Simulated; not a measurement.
# N4Be4Ca2, PBE: a self-consistent calculation at fixed positions

Program: an electronic-structure code (development build), plane waves with its own PAW datasets. The cell is strained, with displaced atoms. It was generated, and needn't be a real material.

## Input

Lengths are in Å, energies in eV and positions fractional. Keys for the starting density, mixing and convergence are left out.

```yaml
crystal:
  lattice:
    - [-2.68936, 2.653702, 3.316349]
    - [2.61768, -2.682619, 3.281779]
    - [2.714398, 2.707656, -3.339725]
  atoms:
    - { symbol: "N", position: [0.339865, 0.824971, 0.151613] }
    - { symbol: "N", position: [0.837983, 0.673659, 0.505027] }
    - { symbol: "N", position: [0.659869, 0.162235, 0.839596] }
    - { symbol: "N", position: [0.181366, 0.336663, 0.518354] }
    - { symbol: Be, position: [0.885338, 0.388127, 0.260266] }
    - { symbol: Be, position: [0.376192, 0.120083, 0.485974] }
    - { symbol: Be, position: [0.121595, 0.602559, 0.732654] }
    - { symbol: Be, position: [0.623156, 0.899527, 0.508763] }
    - { symbol: Ca, position: [0.259208, 0.249449, 0.014675] }
    - { symbol: Ca, position: [0.756747, 0.742818, 0.992956] }
kpoints:
  mp_grid: { grid: [4, 5, 5], shift: [0.5, 0.0, 0.0] }
magnetization:
  spin_polarized: false
scf:
  occupations: { method: fermi_dirac }
  lower_state_search: "off"
hamiltonian:
  pseudopotentials: { kind: paw }
  xc: pbe
basis:
  ecutwfc: 420
```

## Result

- Free energy: -5550.3572 eV per cell, -555.0357 eV per atom (its zero depends on the PAW datasets)
- Energy extrapolated to zero smearing: -5550.3572 eV per cell
- Valence electrons: 48
- k-points at the start of the run: 50
- Spin: not polarised

Electrons near each atom are the smooth valence density's integral over a sphere (radii in Å: N 1.02, Be 1.31, Ca 1.40). The spheres may overlap, only waves up to 11 Å⁻¹ are summed, and the values aren't ionic charges.

| Atom | Electrons |
|---|---|
| N 1 | 5.20 |
| N 2 | 5.17 |
| N 3 | 5.20 |
| N 4 | 5.25 |
| Be 5 | 4.42 |
| Be 6 | 4.49 |
| Be 7 | 4.89 |
| Be 8 | 4.59 |
| Ca 9 | 8.70 |
| Ca 10 | 8.70 |

Long-wave Fourier components of the smooth valence density, as the integral over the cell of the density times exp(-iG·r), in electrons:

| h k l | d, Å | Re | Im |
|---|---|---|---|
| 1 0 -1 | 4.191 | -0.02 | -0.13 |
| 0 1 -1 | 4.178 | 0.64 | 0.27 |
| 1 0 0 | 4.143 | -0.62 | -0.29 |
| 0 1 0 | 4.103 | -0.32 | 0.17 |
| 0 0 1 | 3.798 | 7.83 | 0.39 |
| 1 -1 0 | 3.763 | 7.61 | -0.73 |
| 1 1 -1 | 3.298 | 6.17 | -0.16 |
| 1 -1 1 | 2.680 | 3.25 | -0.61 |
| 1 -1 -1 | 2.666 | 3.42 | -0.40 |
| 1 1 -2 | 2.517 | -12.6 | -0.54 |
| 2 0 -1 | 2.492 | -13.1 | 0.80 |
| 0 2 -1 | 2.469 | -12.8 | -0.99 |
| 1 1 0 | 2.464 | -13.3 | 0.94 |
| 0 1 -2 | 2.271 | -5.83 | -0.17 |

This state isn't known to be the ground state.
